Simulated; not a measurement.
# InKS2, r2SCAN: a self-consistent calculation at fixed positions

Program: an electronic-structure code (development build), plane waves with its own PAW datasets. The cell is a known structure type with other elements put in, at an estimated volume. It was generated, and needn't be a real material.

## Input

Lengths are in Å, energies in eV and positions fractional. Keys for the starting density, mixing and convergence are left out.

```yaml
crystal:
  lattice:
    - [2.032345, 3.52012, 0.0]
    - [-2.032345, 3.52012, 0.0]
    - [0.0, -2.346746, 7.08622]
  atoms:
    - { symbol: In, position: [0.0, 0.0, 0.0] }
    - { symbol: K, position: [0.5, 0.5, 0.5] }
    - { symbol: S, position: [0.26, 0.26, 0.78] }
    - { symbol: S, position: [0.74, 0.74, 0.22] }
kpoints:
  mp_grid: { grid: [5, 5, 3], shift: [0.5, 0.5, 0.0] }
magnetization:
  spin_polarized: false
scf:
  occupations: { method: fermi_dirac }
  lower_state_search: "off"
hamiltonian:
  pseudopotentials: { kind: paw }
  xc: r2scan
basis:
  ecutwfc: 500
```

## Result

- Free energy: -8970.0729 eV per cell, -2242.5182 eV per atom (its zero depends on the PAW datasets)
- Energy extrapolated to zero smearing: -8970.0729 eV per cell
- Valence electrons: 34
- k-points at the start of the run: 24
- Spin: not polarised

Electrons near each atom are the smooth valence density's integral over a sphere (radii in Å: In 1.40, K 1.40, S 1.32). The spheres may overlap, only waves up to 11 Å⁻¹ are summed, and the values aren't ionic charges.

| Atom | Electrons |
|---|---|
| In 1 | 11.12 |
| K 2 | 7.88 |
| S 3 | 5.25 |
| S 4 | 5.25 |

Long-wave Fourier components of the smooth valence density, as the integral over the cell of the density times exp(-iG·r), in electrons:

| h k l | d, Å | Re | Im |
|---|---|---|---|
| 0 0 1 | 7.086 | 5.59 | 0.00 |
| 0 0 2 | 3.543 | 7.93 | 0.00 |
| 0 1 0 | 3.473 | 2.26 | 0.00 |
| 1 0 0 | 3.473 | 2.26 | 0.00 |
| 1 1 -1 | 3.473 | 2.26 | 0.00 |
| 0 1 -1 | 3.342 | 7.41 | 0.00 |
| 1 0 -1 | 3.342 | 7.41 | 0.00 |
| 1 1 0 | 3.342 | 7.41 | 0.00 |
| 0 1 1 | 2.935 | 17.2 | 0.00 |
| 1 0 1 | 2.935 | 17.2 | 0.00 |
| 1 1 -2 | 2.935 | 17.2 | 0.00 |
| 0 1 -2 | 2.711 | 0.93 | 0.00 |
| 1 0 -2 | 2.711 | 0.93 | 0.00 |
| 1 1 1 | 2.711 | 0.93 | 0.00 |

This state isn't known to be the ground state.
